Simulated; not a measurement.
# EuGe2Si2, a composed functional: a self-consistent calculation at fixed positions

Program: an electronic-structure code (development build), plane waves with its own PAW datasets. The cell is a known structure type with other elements put in, then strained and with its atoms displaced. It was generated, and needn't be a real material.

## Input

Lengths are in Å, energies in eV and positions fractional. Keys for the starting density, mixing and convergence are left out.

```yaml
crystal:
  lattice:
    - [2.076011, 3.627889, 0.069482]
    - [-2.105123, 3.644697, 0.07034]
    - [-0.00149, 0.140227, 7.317437]
  atoms:
    - { symbol: Eu, position: [0.968476, 0.070048, 0.991456] }
    - { symbol: Ge, position: [0.312166, 0.336494, 0.266697] }
    - { symbol: Ge, position: [0.714962, 0.626561, 0.720079] }
    - { symbol: Si, position: [0.304759, 0.339539, 0.643719] }
    - { symbol: Si, position: [0.665354, 0.670334, 0.368907] }
kpoints:
  mp_grid: { grid: [5, 5, 3], shift: [0.0, 0.0, 0.0] }
magnetization:
  spin_polarized: false
scf:
  occupations: { method: cold, width: 0.013 }
  lower_state_search: "off"
hamiltonian:
  pseudopotentials: { kind: paw }
  xc: { exchange: { rpbe: 0.48, slater: 0.52 }, correlation: lyp }
basis:
  ecutwfc: 420
```

## Result

- Free energy: -18323.7232 eV per cell, -3664.7446 eV per atom (its zero depends on the PAW datasets)
- Energy extrapolated to zero smearing: -18323.7233 eV per cell
- Valence electrons: 53
- k-points at the start of the run: 38
- Spin: not polarised

Electrons near each atom are the smooth valence density's integral over a sphere (radii in Å: Eu 1.40, Ge 1.40, Si 1.40). The spheres may overlap, only waves up to 11 Å⁻¹ are summed, and the values aren't ionic charges.

| Atom | Electrons |
|---|---|
| Eu 1 | 14.76 |
| Ge 2 | 13.07 |
| Ge 3 | 13.26 |
| Si 4 | 3.33 |
| Si 5 | 3.23 |

Long-wave Fourier components of the smooth valence density, as its integral over the cell times exp(-iG·r), in electrons:

| h k l | d, Å | Re | Im |
|---|---|---|---|
| 0 0 1 | 7.313 | 7.09 | 0.83 |
| 0 0 2 | 3.657 | -9.81 | -0.44 |
| 0 1 0 | 3.637 | -4.63 | -6.30 |
| 1 1 0 | 3.634 | -3.21 | -3.18 |
| 1 0 0 | 3.612 | 3.14 | 2.61 |
| 1 1 1 | 3.305 | 27.8 | -0.67 |
| 0 1 1 | 3.282 | -1.74 | -6.37 |
| 1 0 1 | 3.263 | -5.77 | 3.54 |
| 0 1 -1 | 3.232 | 25.7 | -3.57 |
| 1 0 -1 | 3.214 | 28.8 | -1.21 |
| 1 1 -1 | 3.206 | -2.53 | -2.56 |
| 1 1 2 | 2.629 | 15.1 | -0.46 |
| 0 1 2 | 2.604 | 21.1 | 0.24 |
| 1 0 2 | 2.594 | 16.8 | 2.45 |

This state isn't known to be the ground state.
